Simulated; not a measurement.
# Br6Ir2, r2SCAN: a self-consistent calculation at fixed positions

Program: an electronic-structure code (development build), plane waves with its own PAW datasets. The cell is strained, with displaced atoms. It was generated, and needn't be a real material.

## Input

Lengths are in Å, energies in eV and positions fractional. Keys for the starting density, mixing and convergence are left out.

```yaml
crystal:
  lattice:
    - [6.526692, 0.097769, 0.144881]
    - [3.178147, -5.397167, 0.124949]
    - [1.967728, 0.088982, -5.848253]
  atoms:
    - { symbol: Br, position: [0.405399, 0.682519, 0.211987] }
    - { symbol: Br, position: [0.919438, 0.673499, 0.773966] }
    - { symbol: Br, position: [0.582549, 0.331471, 0.785355] }
    - { symbol: Br, position: [0.08239, 0.34145, 0.228761] }
    - { symbol: Ir, position: [0.190243, 0.652704, 0.982403] }
    - { symbol: Ir, position: [0.854218, 0.311532, 0.988005] }
    - { symbol: Br, position: [0.243156, 0.995399, 0.767373] }
    - { symbol: Br, position: [0.74525, 0.023238, 0.233679] }
kpoints:
  mp_grid: { grid: [4, 4, 3], shift: [0.5, 0.5, 0.0] }
magnetization:
  spin_polarized: false
scf:
  occupations: { method: fermi_dirac }
  lower_state_search: "off"
hamiltonian:
  pseudopotentials: { kind: paw }
  xc: r2scan
basis:
  ecutwfc: 500
```

## Result

- Free energy: -40656.7930 eV per cell, -5082.0991 eV per atom (its zero depends on the PAW datasets)
- Energy extrapolated to zero smearing: -40656.7925 eV per cell
- Valence electrons: 76
- k-points at the start of the run: 24
- Spin: not polarised

Electrons near each atom are the smooth valence density's integral over a sphere (radii in Å: Br 1.40, Ir 1.40). The spheres may overlap, only waves up to 11 Å⁻¹ are summed, and the values aren't ionic charges.

| Atom | Electrons |
|---|---|
| Br 1 | 6.20 |
| Br 2 | 6.18 |
| Br 3 | 6.28 |
| Br 4 | 6.15 |
| Ir 5 | 16.07 |
| Ir 6 | 15.99 |
| Br 7 | 6.20 |
| Br 8 | 6.12 |

Long-wave Fourier components of the smooth valence density, as the integral over the cell of the density times exp(-iG·r), in electrons:

| h k l | d, Å | Re | Im |
|---|---|---|---|
| 0 0 1 | 5.890 | 34.2 | 2.64 |
| 1 0 0 | 5.462 | 14.1 | -2.33 |
| 0 1 0 | 5.443 | -13.0 | -1.65 |
| 1 1 0 | 5.355 | 15.8 | 0.04 |
| 1 0 1 | 4.688 | 12.7 | -0.53 |
| 1 1 1 | 4.558 | 14.0 | 0.95 |
| 0 1 -1 | 4.039 | -11.3 | -0.09 |
| 0 1 1 | 3.957 | -12.9 | -2.31 |
| 1 0 -1 | 3.554 | 9.97 | -2.75 |
| 1 1 -1 | 3.552 | 12.9 | -1.57 |
| 2 1 1 | 3.171 | 18.4 | -1.51 |
| 1 -1 0 | 3.168 | -21.4 | 5.09 |
| 2 1 0 | 3.115 | 2.16 | -3.40 |
| 1 2 0 | 3.105 | -18.9 | -1.84 |

This state isn't known to be the ground state.
